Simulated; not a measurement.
# AgZn, PBE: a self-consistent calculation at fixed positions

Program: an electronic-structure code (development build), plane waves with its own PAW datasets. The cell is a known structure type with other elements put in, at an estimated volume. It was generated, and needn't be a real material.

## Input

Lengths are in Å, energies in eV and positions fractional. Keys for the starting density, mixing and convergence are left out.

```yaml
crystal:
  lattice:
    - [3.158981, 0.0, 0.0]
    - [0.0, 3.158981, 0.0]
    - [0.0, 0.0, 3.158981]
  atoms:
    - { symbol: Ag, position: [0.0, 0.0, 0.0] }
    - { symbol: Zn, position: [0.5, 0.5, 0.5] }
kpoints:
  mp_grid: { grid: [6, 6, 6], shift: [0.0, 0.0, 0.0] }
magnetization:
  spin_polarized: false
scf:
  occupations: { method: fermi_dirac, width: 0.0525 }
  lower_state_search: "off"
hamiltonian:
  pseudopotentials: { kind: paw }
  xc: pbe
basis:
  ecutwfc: 420
```

## Result

- Free energy: -10909.6086 eV per cell, -5454.8043 eV per atom (its zero depends on the PAW datasets)
- Energy extrapolated to zero smearing: -10909.6036 eV per cell
- Valence electrons: 31
- k-points at the start of the run: 20
- Spin: not polarised

Electrons near each atom are the smooth valence density's integral over a sphere (radii in Å: Ag 1.40, Zn 1.40). The spheres may overlap, only waves up to 11 Å⁻¹ are summed, and the values aren't ionic charges.

| Atom | Electrons |
|---|---|
| Ag 1 | 18.16 |
| Zn 2 | 11.34 |

Long-wave Fourier components of the smooth valence density, as its integral over the cell times exp(-iG·r), in electrons:

| h k l | d, Å | Re | Im |
|---|---|---|---|
| 0 0 1 | 3.159 | 4.42 | 0.00 |
| 0 1 0 | 3.159 | 4.42 | 0.00 |
| 1 0 0 | 3.159 | 4.42 | 0.00 |
| 0 1 1 | 2.234 | 16.5 | 0.00 |
| 0 1 -1 | 2.234 | 16.5 | 0.00 |
| 1 0 1 | 2.234 | 16.5 | 0.00 |
| 1 0 -1 | 2.234 | 16.5 | 0.00 |
| 1 1 0 | 2.234 | 16.5 | 0.00 |
| 1 -1 0 | 2.234 | 16.5 | 0.00 |
| 1 1 1 | 1.824 | 1.39 | 0.00 |
| 1 1 -1 | 1.824 | 1.39 | 0.00 |
| 1 -1 1 | 1.824 | 1.39 | 0.00 |
| 1 -1 -1 | 1.824 | 1.39 | 0.00 |
| 0 0 2 | 1.579 | 10.8 | 0.00 |

This state isn't known to be the ground state.
